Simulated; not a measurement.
# FeS3La, PBEsol +U with spin-orbit coupling: a self-consistent calculation at fixed positions

Program: an electronic-structure code (development build), plane waves with its own PAW datasets. The cell is a known structure type with other elements put in, then strained and with its atoms displaced. It was generated, and needn't be a real material.

## Input

Lengths are in Å, energies in eV and positions fractional. Keys for the starting density, mixing and convergence are left out.

```yaml
crystal:
  lattice:
    - [4.538691, -0.012633, 0.015886]
    - [-0.012633, 4.589583, 0.012142]
    - [0.015886, 0.012142, 4.546905]
  atoms:
    - { symbol: Fe, position: [0.507667, 0.497887, 0.487051], spin: 4, spin_axis: [0.00349, 0.00267, 0.99999] }
    - { symbol: S, position: [0.513988, 0.502294, 0.984849] }
    - { symbol: S, position: [0.986424, 0.492715, 0.485968] }
    - { symbol: S, position: [0.491913, 0.987561, 0.515963] }
    - { symbol: La, position: [0.006906, 0.003947, 0.008361] }
kpoints:
  mp_grid: { grid: [4, 4, 4], shift: [0.5, 0.5, 0.0] }
magnetization:
  noncollinear: true
  spin_orbit: true
scf:
  occupations: { method: fermi_dirac }
hamiltonian:
  pseudopotentials: { kind: paw_fr }
  xc: pbesol
  hubbard:
    projectors: all-electron-ortho-atomic
    sites: [{ species: Fe, l: d, u_eff: 2.72 }]
basis:
  ecutwfc: 420
```

## Result

- Free energy: -13274.1059 eV per cell, -2654.8212 eV per atom (its zero depends on the PAW datasets)
- Energy extrapolated to zero smearing: -13274.0861 eV per cell
- Valence electrons: 45
- k-points at the start of the run: 64
- Spin: spinor wavefunctions
- Total spin moment of the cell: about (-1.9, 2.4, 0.1) μB

Electrons near each atom are the smooth valence density's integral over a sphere (radii in Å: Fe 1.40, S 1.32, La 1.40). The spheres may overlap, only waves up to 11 Å⁻¹ are summed, and the values aren't ionic charges. The spin moments are the program's own, under a smooth weight round each atom that overlaps its neighbours', so an atom can show some of a neighbour's spin and they needn't add up to the total.

| Atom | Electrons | Spin moment (x, y, z), μB |
|---|---|---|
| Fe 1 | 16.10 | -1.65, 2.07, 0.05 |
| S 2 | 5.44 | -0.02, 0.02, 0.00 |
| S 3 | 5.47 | -0.07, 0.10, 0.00 |
| S 4 | 5.43 | -0.05, 0.06, 0.00 |
| La 5 | 8.05 | -0.01, 0.01, 0.00 |

Eigenvalues of the Hubbard occupation matrices (spin and orbital together):

- Fe 1 3d: 0.12 0.14 0.31 0.35 0.83 0.89 0.95 0.98 0.99 0.99

Long-wave Fourier components of the smooth valence density, as its integral over the cell times exp(-iG·r), in electrons:

| h k l | d, Å | Re | Im |
|---|---|---|---|
| 0 1 0 | 4.590 | -11.1 | -0.15 |
| 0 0 1 | 4.547 | -11.0 | -1.00 |
| 1 0 0 | 4.539 | -11.1 | 0.88 |
| 0 1 1 | 3.239 | 13.2 | 1.00 |
| 1 -1 0 | 3.236 | 13.3 | -1.08 |
| 1 0 1 | 3.224 | 13.2 | -0.73 |
| 0 1 -1 | 3.221 | 13.2 | -1.02 |
| 1 1 0 | 3.218 | 13.1 | -1.82 |
| 1 0 -1 | 3.201 | 13.1 | -0.49 |
| 1 -1 1 | 2.638 | -1.30 | -0.37 |
| 1 1 1 | 2.638 | -1.29 | -0.34 |
| 1 -1 -1 | 2.635 | -1.21 | 1.32 |
| 1 1 -1 | 2.616 | -1.35 | 1.34 |
| 0 2 0 | 2.295 | 15.8 | 0.44 |

This state isn't known to be the ground state.
